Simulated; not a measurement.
# Sb2Na2Ti2O, a composed functional: a self-consistent calculation at fixed positions

Program: an electronic-structure code (development build), plane waves with its own PAW datasets. The cell is strained, with displaced atoms. It was generated, and needn't be a real material.

## Input

Lengths are in Å, energies in eV and positions fractional. Keys for the starting density, mixing and convergence are left out.

```yaml
crystal:
  lattice:
    - [0.015547, 4.296511, -0.013496]
    - [4.262359, 0.015547, -0.01404]
    - [2.166944, 2.182937, -8.454865]
  atoms:
    - { symbol: Sb, position: [0.15243, 0.115962, 0.748727] }
    - { symbol: Sb, position: [0.879673, 0.840111, 0.239526] }
    - { symbol: Na, position: [0.301918, 0.336035, 0.343309] }
    - { symbol: Na, position: [0.692605, 0.66661, 0.645103] }
    - { symbol: Ti, position: [0.557059, 0.994313, 0.994] }
    - { symbol: Ti, position: [0.980965, 0.450011, 0.020888] }
    - { symbol: O, position: [0.513162, 0.522258, 0.984922] }
kpoints:
  mp_grid: { grid: [4, 4, 2], shift: [0.0, 0.0, 0.0] }
magnetization:
  spin_polarized: false
scf:
  occupations: { method: fermi_dirac }
  lower_state_search: "off"
hamiltonian:
  pseudopotentials: { kind: paw }
  xc: { exchange: { slater: 0.56, rpbe: 0.44 }, correlation: pbe }
basis:
  ecutwfc: 420
```

## Result

- Free energy: -21168.4024 eV per cell, -3024.0575 eV per atom (its zero depends on the PAW datasets)
- Energy extrapolated to zero smearing: -21168.3116 eV per cell
- Valence electrons: 78
- k-points at the start of the run: 20
- Spin: not polarised

Electrons near each atom are the smooth valence density's integral over a sphere (radii in Å: Sb 1.40, Na 1.40, Ti 1.40, O 0.95). The spheres may overlap, only waves up to 11 Å⁻¹ are summed, and the values aren't ionic charges.

| Atom | Electrons |
|---|---|
| Sb 1 | 13.14 |
| Sb 2 | 13.25 |
| Na 3 | 8.29 |
| Na 4 | 8.27 |
| Ti 5 | 10.90 |
| Ti 6 | 10.86 |
| O 7 | 5.60 |

Long-wave Fourier components of the smooth valence density, as its integral over the cell times exp(-iG·r), in electrons:

| h k l | d, Å | Re | Im |
|---|---|---|---|
| 0 0 1 | 8.441 | 18.8 | -0.80 |
| 0 0 2 | 4.220 | -4.45 | -2.71 |
| 1 0 1 | 4.170 | 4.19 | 1.14 |
| 1 0 0 | 4.157 | 4.96 | 3.16 |
| 0 1 1 | 4.139 | 6.17 | 2.09 |
| 0 1 0 | 4.126 | 2.11 | 0.32 |
| 1 0 2 | 3.425 | -2.56 | 2.20 |
| 0 1 2 | 3.408 | -2.67 | -1.40 |
| 1 0 -1 | 3.405 | -5.17 | 7.71 |
| 0 1 -1 | 3.387 | -4.39 | -4.41 |
| 1 1 1 | 3.037 | 21.4 | 1.23 |
| 1 -1 0 | 3.015 | 21.0 | 0.61 |
| 1 1 2 | 2.866 | -12.5 | 0.20 |
| 1 1 0 | 2.849 | -19.5 | -1.82 |

This state isn't known to be the ground state.
